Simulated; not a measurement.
# Cd2Mg2C4O12, PBEsol: a self-consistent calculation at fixed positions

Program: an electronic-structure code (development build), plane waves with its own PAW datasets. The cell is a slab in vacuum. It was generated, and needn't be a real material.

## Input

Lengths are in Å, energies in eV and positions fractional. Keys for the starting density, mixing and convergence are left out.

```yaml
crystal:
  lattice:
    - [4.813636, 0.0, 0.0]
    - [-2.390495, 5.459618, 0.0]
    - [0.0, 0.0, 22.4580828]
  atoms:
    - { symbol: Cd, position: [0.050639, 0.987029, 0.33300394] }
    - { symbol: Cd, position: [0.453301, 0.778477, 0.52775038] }
    - { symbol: Mg, position: [0.763679, 0.40526, 0.43880061] }
    - { symbol: Mg, position: [0.157478, 0.178454, 0.61214923] }
    - { symbol: C, position: [0.423848, 0.646896, 0.38592634] }
    - { symbol: C, position: [0.788795, 0.457477, 0.5693743] }
    - { symbol: C, position: [0.127079, 0.100924, 0.47440392] }
    - { symbol: C, position: [0.496244, 0.902279, 0.65897219] }
    - { symbol: O, position: [0.082567, 0.665156, 0.47747273] }
    - { symbol: O, position: [0.518856, 0.47285, 0.66699607] }
    - { symbol: O, position: [0.924123, 0.759804, 0.39983473] }
    - { symbol: O, position: [0.3389, 0.545688, 0.58168272] }
    - { symbol: O, position: [0.660212, 0.68149, 0.47296578] }
    - { symbol: O, position: [0.09364, 0.474245, 0.66384593] }
    - { symbol: O, position: [0.363373, 0.08064, 0.38697113] }
    - { symbol: O, position: [0.795542, 0.906349, 0.5638375] }
    - { symbol: O, position: [0.588662, 0.009511, 0.46715513] }
    - { symbol: O, position: [0.961429, 0.805826, 0.65082964] }
    - { symbol: O, position: [0.823022, 0.087765, 0.38156877] }
    - { symbol: O, position: [0.221976, 0.922551, 0.56686731] }
kpoints:
  mp_grid: { grid: [4, 4, 1], shift: [0.5, 0.0, 0.0] }
magnetization:
  spin_polarized: false
scf:
  occupations: { method: fermi_dirac }
hamiltonian:
  pseudopotentials: { kind: paw }
  xc: pbesol
basis:
  ecutwfc: 420
```

## Result

- Free energy: -27839.4579 eV per cell, -1391.9729 eV per atom (its zero depends on the PAW datasets)
- Energy extrapolated to zero smearing: -27839.2027 eV per cell
- Valence electrons: 148
- k-points at the start of the run: 8
- Spin: not polarised

Electrons near each atom are the smooth valence density's integral over a sphere (radii in Å: Cd 1.40, Mg 1.40, C 1.06, O 0.95). The spheres may overlap, only waves up to 11 Å⁻¹ are summed, and the values aren't ionic charges.

| Atom | Electrons |
|---|---|
| Cd 1 | 19.71 |
| Cd 2 | 21.37 |
| Mg 3 | 9.41 |
| Mg 4 | 9.34 |
| C 5 | 2.82 |
| C 6 | 2.77 |
| C 7 | 2.77 |
| C 8 | 2.73 |
| O 9 | 5.50 |
| O 10 | 5.18 |
| O 11 | 5.46 |
| O 12 | 5.60 |
| O 13 | 5.56 |
| O 14 | 5.19 |
| O 15 | 5.48 |
| O 16 | 5.65 |
| O 17 | 5.50 |
| O 18 | 5.20 |
| O 19 | 5.50 |
| O 20 | 5.54 |

Long-wave Fourier components of the smooth valence density, as its integral over the cell times exp(-iG·r), in electrons:

| h k l | d, Å | Re | Im |
|---|---|---|---|
| 0 0 1 | 22.458 | -116 | -0.84 |
| 0 0 2 | 11.229 | 45.1 | -0.21 |
| 0 0 3 | 7.486 | 11.3 | 2.96 |
| 0 0 4 | 5.614 | -22.5 | -5.40 |
| 0 1 0 | 5.460 | 22.5 | 27.2 |
| 0 1 1 | 5.305 | -17.9 | -46.2 |
| 0 1 -1 | 5.305 | -11.9 | -4.35 |
| 0 1 2 | 4.910 | 4.18 | 40.4 |
| 0 1 -2 | 4.910 | -6.72 | 1.88 |
| 0 0 5 | 4.492 | 1.77 | 5.81 |
| 0 1 3 | 4.411 | 4.86 | -14.1 |
| 0 1 -3 | 4.411 | 19.7 | -22.0 |
| 1 0 0 | 4.410 | 7.11 | -6.91 |
| 1 -1 0 | 4.400 | 15.1 | 1.59 |

This state isn't known to be the ground state.
